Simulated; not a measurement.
# Co2B2Nd, PBE: a self-consistent calculation at fixed positions

Program: an electronic-structure code (development build), plane waves with its own PAW datasets. The cell is a slab in vacuum. It was generated, and needn't be a real material.

## Input

Lengths are in Å, energies in eV and positions fractional. Keys for the starting density, mixing and convergence are left out.

```yaml
crystal:
  lattice:
    - [3.493749, 0.0, 0.0]
    - [-0.162916, 3.535963, 0.0]
    - [0.0, 0.0, 17.269756]
  atoms:
    - { symbol: Co, position: [0.756889, 0.798169, 0.252116], spin: 3.0 }
    - { symbol: Co, position: [0.360693, 0.215601, 0.235132], spin: -3.0 }
    - { symbol: B, position: [0.281512, 0.732306, 0.178541], spin: 0.0 }
    - { symbol: B, position: [0.312906, 0.769408, 0.042143], spin: 0.0 }
    - { symbol: Nd, position: [0.771827, 0.214654, 0.105869], spin: 3.0 }
kpoints:
  mp_grid: { grid: [5, 5, 1], shift: [0.5, 0.5, 0.0] }
magnetization:
  spin_polarized: true
scf:
  occupations: { method: fermi_dirac }
hamiltonian:
  pseudopotentials: { kind: paw }
  xc: pbe
basis:
  ecutwfc: 420
```

## Result

- Free energy: -17890.9075 eV per cell, -3578.1815 eV per atom (its zero depends on the PAW datasets)
- Energy extrapolated to zero smearing: -17890.7907 eV per cell
- Valence electrons: 54
- k-points at the start of the run: 13
- Spin: collinear
- Total spin moment of the cell: about 1.5 μB

Electrons near each atom are the smooth valence density's integral over a sphere (radii in Å: Co 1.39, B 1.15, Nd 1.40). The spheres may overlap, only waves up to 11 Å⁻¹ are summed, and the values aren't ionic charges. The spin moments are the program's own, from other spheres that don't overlap.

| Atom | Electrons | Spin moment, μB |
|---|---|---|
| Co 1 | 16.83 | -1.24 |
| Co 2 | 17.16 | -0.96 |
| B 3 | 2.88 | 0.05 |
| B 4 | 2.31 | 0.17 |
| Nd 5 | 11.75 | 2.97 |

Long-wave Fourier components of the smooth valence density, as the integral over the cell of the density times exp(-iG·r), in electrons:

| h k l | d, Å | Re | Im |
|---|---|---|---|
| 0 0 1 | 17.270 | 16.2 | -45.4 |
| 0 0 2 | 8.635 | -28.7 | -18.3 |
| 0 0 3 | 5.757 | -9.01 | 19.1 |
| 0 0 4 | 4.317 | 20.2 | 0.64 |
| 0 1 0 | 3.536 | 8.79 | -4.70 |
| 1 0 0 | 3.490 | -8.05 | 7.63 |
| 0 1 1 | 3.464 | -1.32 | -12.9 |
| 0 1 -1 | 3.464 | 4.76 | 2.85 |
| 0 0 5 | 3.454 | -0.56 | -24.5 |
| 1 0 1 | 3.421 | 5.17 | 10.5 |
| 1 0 -1 | 3.421 | -6.70 | -5.12 |
| 0 1 2 | 3.272 | -13.7 | -3.22 |
| 0 1 -2 | 3.272 | 1.58 | 0.76 |
| 1 0 2 | 3.236 | 10.5 | -0.55 |

This state isn't known to be the ground state. An open f shell has many self-consistent states, and a run often ends in a higher one.
